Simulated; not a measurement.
# SmCd, a composed functional: a self-consistent calculation at fixed positions

Program: an electronic-structure code (development build), plane waves with its own PAW datasets. The cell matches entry 1524195 of the Crystallography Open Database, at 1.047 times its volume per atom.

## Input

Lengths are in Å, energies in eV and positions fractional. Keys for the starting density, mixing and convergence are left out.

```yaml
crystal:
  lattice:
    - [3.858266, 0.0, 0.0]
    - [0.0, 3.858266, 0.0]
    - [0.0, 0.0, 3.858266]
  atoms:
    - { symbol: Sm, position: [0.5, 0.5, 0.5] }
    - { symbol: Cd, position: [0.0, 0.0, 0.0] }
kpoints:
  mp_grid: { grid: [5, 5, 5], shift: [0.5, 0.5, 0.5] }
magnetization:
  spin_polarized: false
scf:
  occupations: { method: cold, width: 0.0679 }
  lower_state_search: "off"
hamiltonian:
  pseudopotentials: { kind: paw }
  xc: { exchange: { rpw86: 0.28, slater: 0.72 }, correlation: vwn5 }
basis:
  ecutwfc: 420
```

## Result

- Free energy: -16322.1214 eV per cell, -8161.0607 eV per atom (its zero depends on the PAW datasets)
- Energy extrapolated to zero smearing: -16322.1023 eV per cell
- Valence electrons: 36
- k-points at the start of the run: 10
- Spin: not polarised

Electrons near each atom are the smooth valence density's integral over a sphere (radii in Å: Sm 1.40, Cd 1.40). The spheres may overlap, only waves up to 11 Å⁻¹ are summed, and the values aren't ionic charges.

| Atom | Electrons |
|---|---|
| Sm 1 | 13.68 |
| Cd 2 | 18.83 |

Long-wave Fourier components of the smooth valence density, as its integral over the cell times exp(-iG·r), in electrons:

| h k l | d, Å | Re | Im |
|---|---|---|---|
| 0 0 1 | 3.858 | 4.94 | 0.00 |
| 0 1 0 | 3.858 | 4.94 | 0.00 |
| 1 0 0 | 3.858 | 4.94 | 0.00 |
| 0 1 1 | 2.728 | 20.4 | 0.00 |
| 0 1 -1 | 2.728 | 20.4 | 0.00 |
| 1 0 1 | 2.728 | 20.4 | 0.00 |
| 1 0 -1 | 2.728 | 20.4 | 0.00 |
| 1 1 0 | 2.728 | 20.4 | 0.00 |
| 1 -1 0 | 2.728 | 20.4 | 0.00 |
| 1 1 1 | 2.228 | 4.16 | 0.00 |
| 1 1 -1 | 2.228 | 4.16 | 0.00 |
| 1 -1 1 | 2.228 | 4.16 | 0.00 |
| 1 -1 -1 | 2.228 | 4.16 | 0.00 |
| 0 0 2 | 1.929 | 13.6 | 0.00 |

This state isn't known to be the ground state.
